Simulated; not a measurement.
# Nb2Ag2Hf2F2, r2SCAN with spin-orbit coupling: a self-consistent calculation at fixed positions

Program: an electronic-structure code (development build), plane waves with its own PAW datasets. The cell is a known structure type with other elements put in, at an estimated volume. It was generated, and needn't be a real material.

## Input

Lengths are in Å, energies in eV and positions fractional. Keys for the starting density, mixing and convergence are left out.

```yaml
crystal:
  lattice:
    - [3.748009, 0.0, 0.0]
    - [0.0, 3.748009, 0.0]
    - [0.0, 0.0, 8.31681]
  atoms:
    - { symbol: Nb, position: [0.25, 0.25, 0.34758] }
    - { symbol: Nb, position: [0.75, 0.75, 0.65242] }
    - { symbol: Ag, position: [0.75, 0.25, 0.0] }
    - { symbol: Ag, position: [0.25, 0.75, 0.0] }
    - { symbol: Hf, position: [0.75, 0.75, 0.1968] }
    - { symbol: Hf, position: [0.25, 0.25, 0.8032] }
    - { symbol: F, position: [0.75, 0.25, 0.5] }
    - { symbol: F, position: [0.25, 0.75, 0.5] }
kpoints:
  mp_grid: { grid: [5, 5, 2], shift: [0.0, 0.0, 0.5] }
magnetization:
  noncollinear: true
  spin_orbit: true
scf:
  occupations: { method: cold, width: 0.0166 }
hamiltonian:
  pseudopotentials: { kind: paw_fr }
  xc: r2scan
basis:
  ecutwfc: 500
```

## Result

- Free energy: -57335.4269 eV per cell, -7166.9284 eV per atom (its zero depends on the PAW datasets)
- Energy extrapolated to zero smearing: -57335.4265 eV per cell
- Valence electrons: 130
- k-points at the start of the run: 6
- Spin: spinor wavefunctions, with every site's spin moment under 0.01 μB

Electrons near each atom are the smooth valence density's integral over a sphere (radii in Å: Nb 1.40, Ag 1.40, Hf 1.40, F 0.96). The spheres may overlap, only waves up to 11 Å⁻¹ are summed, and the values aren't ionic charges.

| Atom | Electrons |
|---|---|
| Nb 1 | 11.34 |
| Nb 2 | 11.34 |
| Ag 3 | 18.87 |
| Ag 4 | 18.87 |
| Hf 5 | 24.51 |
| Hf 6 | 24.51 |
| F 7 | 6.81 |
| F 8 | 6.81 |

Long-wave Fourier components of the smooth valence density, as its integral over the cell times exp(-iG·r), in electrons:

| h k l | d, Å | Re | Im |
|---|---|---|---|
| 0 0 1 | 8.317 | 24.8 | 0.00 |
| 0 0 2 | 4.158 | 3.26 | 0.00 |
| 0 1 1 | 3.417 | 22.9 | 0.00 |
| 0 1 -1 | 3.417 | -22.9 | 0.00 |
| 1 0 1 | 3.417 | 22.9 | 0.00 |
| 1 0 -1 | 3.417 | -22.9 | 0.00 |
| 0 1 2 | 2.784 | 32.3 | 0.00 |
| 0 1 -2 | 2.784 | -32.3 | 0.00 |
| 1 0 2 | 2.784 | 32.3 | 0.00 |
| 1 0 -2 | 2.784 | -32.3 | 0.00 |
| 0 0 3 | 2.772 | -2.32 | 0.00 |
| 1 1 0 | 2.650 | -10.2 | 0.00 |
| 1 -1 0 | 2.650 | 10.2 | 0.00 |
| 1 1 1 | 2.525 | 8.09 | 0.00 |

A later search on this cell and these settings reached a state 1.6 meV per atom lower, so the state above isn't the ground state.
